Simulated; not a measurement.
# Mn6S6Yb, PBE: a self-consistent calculation at fixed positions

Program: an electronic-structure code (development build), plane waves with its own PAW datasets. The cell is a known structure type with other elements put in, then strained and with its atoms displaced. It was generated, and needn't be a real material.

## Input

Lengths are in Å, energies in eV and positions fractional. Keys for the starting density, mixing and convergence are left out.

```yaml
crystal:
  lattice:
    - [2.682074, 4.636189, -0.004015]
    - [-2.697803, 4.64527, 0.000219]
    - [-0.006673, -0.003453, 8.438857]
  atoms:
    - { symbol: Mn, position: [0.528625, 0.525516, 0.252564] }
    - { symbol: Mn, position: [0.553372, 0.974379, 0.252614] }
    - { symbol: Mn, position: [0.975531, 0.49547, 0.280559] }
    - { symbol: Mn, position: [0.973759, 0.544899, 0.766298] }
    - { symbol: Mn, position: [0.494031, 0.053856, 0.746912] }
    - { symbol: Mn, position: [0.516675, 0.554643, 0.753514] }
    - { symbol: S, position: [0.363211, 0.296834, 0.492719] }
    - { symbol: S, position: [0.626817, 0.696274, 0.544066] }
    - { symbol: Yb, position: [0.997823, 0.943266, 0.5256] }
    - { symbol: S, position: [0.983955, 0.985712, 0.139515] }
    - { symbol: S, position: [0.017126, 0.991338, 0.852512] }
    - { symbol: S, position: [0.290764, 0.417747, 0.969396] }
    - { symbol: S, position: [0.64246, 0.760508, 0.992822] }
kpoints:
  mp_grid: { grid: [4, 4, 2], shift: [0.5, 0.0, 0.5] }
magnetization:
  spin_polarized: false
scf:
  occupations: { method: fermi_dirac }
  lower_state_search: "off"
hamiltonian:
  pseudopotentials: { kind: paw }
  xc: pbe
basis:
  ecutwfc: 420
```

## Result

- Free energy: -42597.1846 eV per cell, -3276.7065 eV per atom (its zero depends on the PAW datasets)
- Energy extrapolated to zero smearing: -42596.7457 eV per cell
- Valence electrons: 150
- k-points at the start of the run: 16
- Spin: not polarised

Electrons near each atom are the smooth valence density's integral over a sphere (radii in Å: Mn 1.40, S 1.32, Yb 1.40). The spheres may overlap, only waves up to 11 Å⁻¹ are summed, and the values aren't ionic charges.

| Atom | Electrons |
|---|---|
| Mn 1 | 14.28 |
| Mn 2 | 14.45 |
| Mn 3 | 14.32 |
| Mn 4 | 14.66 |
| Mn 5 | 14.58 |
| Mn 6 | 14.76 |
| S 7 | 5.34 |
| S 8 | 5.57 |
| Yb 9 | 22.04 |
| S 10 | 5.13 |
| S 11 | 5.19 |
| S 12 | 5.29 |
| S 13 | 5.30 |

Long-wave Fourier components of the smooth valence density, as its integral over the cell times exp(-iG·r), in electrons:

| h k l | d, Å | Re | Im |
|---|---|---|---|
| 0 0 1 | 8.439 | -17.1 | 6.49 |
| 0 1 0 | 4.661 | -3.71 | 17.0 |
| 1 0 0 | 4.648 | -5.75 | 10.7 |
| 1 1 0 | 4.641 | -8.01 | 4.62 |
| 0 0 2 | 4.219 | -41.1 | 1.89 |
| 0 1 1 | 4.082 | -14.8 | -1.29 |
| 0 1 -1 | 4.079 | -11.2 | -6.02 |
| 1 0 -1 | 4.074 | -18.6 | -2.45 |
| 1 0 1 | 4.068 | -7.59 | 0.69 |
| 1 1 -1 | 4.068 | -7.99 | -6.51 |
| 1 1 1 | 4.065 | -15.6 | -2.71 |
| 0 1 2 | 3.130 | 32.8 | -12.2 |
| 1 0 -2 | 3.127 | 29.1 | -10.4 |
| 0 1 -2 | 3.127 | 26.9 | 12.8 |

This state isn't known to be the ground state.
